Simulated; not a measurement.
# Ba2BiDyO6, a composed functional: a self-consistent calculation at fixed positions

Program: an electronic-structure code (development build), plane waves with its own PAW datasets. The cell is strained, with displaced atoms. It was generated, and needn't be a real material.

## Input

Lengths are in Å, energies in eV and positions fractional. Keys for the starting density, mixing and convergence are left out.

```yaml
crystal:
  lattice:
    - [0.114145, 4.145161, 4.219699]
    - [4.147752, 0.09413, 4.239715]
    - [4.272226, 4.289651, -0.030345]
  atoms:
    - { symbol: Ba, position: [0.245748, 0.248615, 0.256993], spin: 0.0 }
    - { symbol: Ba, position: [0.742161, 0.752475, 0.762906], spin: 0.0 }
    - { symbol: Bi, position: [0.997827, 0.994544, 0.001002], spin: 0.0 }
    - { symbol: Dy, position: [0.495715, 0.496083, 0.49959], spin: 5.0 }
    - { symbol: O, position: [0.76906, 0.232744, 0.239803], spin: 0.0 }
    - { symbol: O, position: [0.23692, 0.762365, 0.24641], spin: 0.0 }
    - { symbol: O, position: [0.237123, 0.765714, 0.755003], spin: 0.0 }
    - { symbol: O, position: [0.761219, 0.23704, 0.755058], spin: 0.0 }
    - { symbol: O, position: [0.237973, 0.233447, 0.770401], spin: 0.0 }
    - { symbol: O, position: [0.753426, 0.760511, 0.238], spin: 0.0 }
kpoints:
  mp_grid: { grid: [4, 4, 4], shift: [0.0, 0.0, 0.0] }
magnetization:
  spin_polarized: true
scf:
  occupations: { method: tetrahedron }
hamiltonian:
  pseudopotentials: { kind: paw }
  xc: { exchange: { slater: 0.29, b88: 0.71 }, correlation: lda }
basis:
  ecutwfc: 420
```

## Result

- Free energy: -38381.7173 eV per cell, -3838.1717 eV per atom (its zero depends on the PAW datasets)
- Valence electrons: 91
- k-points at the start of the run: 36
- Spin: collinear
- Total spin moment of the cell: about 5.0 μB

Electrons near each atom are the smooth valence density's integral over a sphere (radii in Å: Ba 1.40, Bi 1.40, Dy 1.40, O 0.95). The spheres may overlap, only waves up to 11 Å⁻¹ are summed, and the values aren't ionic charges. The spin moments are the program's own, from other spheres that don't overlap.

| Atom | Electrons | Spin moment, μB |
|---|---|---|
| Ba 1 | 7.39 | 0.00 |
| Ba 2 | 7.39 | 0.00 |
| Bi 3 | 13.71 | 0.00 |
| Dy 4 | 18.24 | 4.78 |
| O 5 | 5.78 | 0.02 |
| O 6 | 5.78 | 0.02 |
| O 7 | 5.78 | 0.01 |
| O 8 | 5.77 | 0.02 |
| O 9 | 5.76 | 0.01 |
| O 10 | 5.76 | 0.01 |

Long-wave Fourier components of the smooth valence density, as its integral over the cell times exp(-iG·r), in electrons:

| h k l | d, Å | Re | Im |
|---|---|---|---|
| 0 0 1 | 4.952 | -2.84 | -0.14 |
| 1 1 1 | 4.906 | -4.10 | -0.40 |
| 0 1 0 | 4.757 | -1.94 | 0.00 |
| 1 0 0 | 4.727 | -2.70 | -0.28 |
| 1 1 0 | 4.245 | 25.2 | 0.33 |
| 1 0 1 | 4.165 | 25.1 | 0.75 |
| 0 1 1 | 4.148 | 25.2 | 1.09 |
| 1 1 2 | 3.027 | 18.3 | 0.15 |
| 0 1 -1 | 2.991 | 18.2 | 0.43 |
| 1 0 -1 | 2.970 | 18.0 | 1.08 |
| 1 2 1 | 2.964 | 17.9 | 1.00 |
| 2 1 1 | 2.955 | 17.8 | 0.84 |
| 1 -1 0 | 2.858 | 17.3 | 0.38 |
| 1 1 -1 | 2.574 | -5.99 | -0.34 |

This state isn't known to be the ground state. An open f shell has many self-consistent states, and a run often ends in a higher one.
